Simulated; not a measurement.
# Sn2Zr6Fe, PBE: a self-consistent calculation at fixed positions

Program: an electronic-structure code (development build), plane waves with its own PAW datasets. The cell is a known structure type with other elements put in, at an estimated volume. It was generated, and needn't be a real material.

## Input

Lengths are in Å, energies in eV and positions fractional. Keys for the starting density, mixing and convergence are left out.

```yaml
crystal:
  lattice:
    - [7.653471, 0.0, 0.0]
    - [-3.826735, 6.628104, 0.0]
    - [0.0, 0.0, 3.580341]
  atoms:
    - { symbol: Sn, position: [0.3333, 0.6667, 0.5] }
    - { symbol: Sn, position: [0.6667, 0.3333, 0.5] }
    - { symbol: Zr, position: [0.5961, 0.0, 0.0] }
    - { symbol: Zr, position: [0.4039, 0.4039, 0.0] }
    - { symbol: Zr, position: [0.0, 0.5961, 0.0] }
    - { symbol: Zr, position: [0.2428, 0.0, 0.5] }
    - { symbol: Zr, position: [0.7572, 0.7572, 0.5] }
    - { symbol: Zr, position: [0.0, 0.2428, 0.5] }
    - { symbol: Fe, position: [0.0, 0.0, 0.0] }
kpoints:
  mp_grid: { grid: [3, 3, 5], shift: [0.0, 0.0, 0.5] }
magnetization:
  spin_polarized: false
scf:
  occupations: { method: fermi_dirac }
  lower_state_search: "off"
hamiltonian:
  pseudopotentials: { kind: paw }
  xc: pbe
basis:
  ecutwfc: 420
```

## Result

- Free energy: -41635.3154 eV per cell, -4626.1462 eV per atom (its zero depends on the PAW datasets)
- Energy extrapolated to zero smearing: -41635.1476 eV per cell
- Valence electrons: 116
- k-points at the start of the run: 12
- Spin: not polarised

Electrons near each atom are the smooth valence density's integral over a sphere (radii in Å: Sn 1.40, Zr 1.40, Fe 1.40). The spheres may overlap, only waves up to 11 Å⁻¹ are summed, and the values aren't ionic charges.

| Atom | Electrons |
|---|---|
| Sn 1 | 12.65 |
| Sn 2 | 12.65 |
| Zr 3 | 10.07 |
| Zr 4 | 10.07 |
| Zr 5 | 10.07 |
| Zr 6 | 10.18 |
| Zr 7 | 10.18 |
| Zr 8 | 10.18 |
| Fe 9 | 16.11 |

Long-wave Fourier components of the smooth valence density, as its integral over the cell times exp(-iG·r), in electrons:

| h k l | d, Å | Re | Im |
|---|---|---|---|
| 1 0 0 | 6.628 | 7.11 | 0.00 |
| 0 1 0 | 6.628 | 7.11 | 0.00 |
| 1 -1 0 | 6.628 | 7.10 | 0.00 |
| 1 1 0 | 3.827 | 16.0 | 1.25 |
| 2 -1 0 | 3.827 | 16.0 | -1.25 |
| 1 -2 0 | 3.827 | 16.0 | 1.25 |
| 0 0 1 | 3.580 | -6.23 | 0.00 |
| 2 0 0 | 3.314 | 7.92 | 0.00 |
| 0 2 0 | 3.314 | 7.92 | 0.00 |
| 2 -2 0 | 3.314 | 7.94 | 0.00 |
| 0 1 1 | 3.150 | 9.52 | 0.00 |
| 0 1 -1 | 3.150 | 9.52 | 0.00 |
| 1 0 1 | 3.150 | 9.52 | 0.00 |
| 1 0 -1 | 3.150 | 9.52 | 0.00 |

This state isn't known to be the ground state.
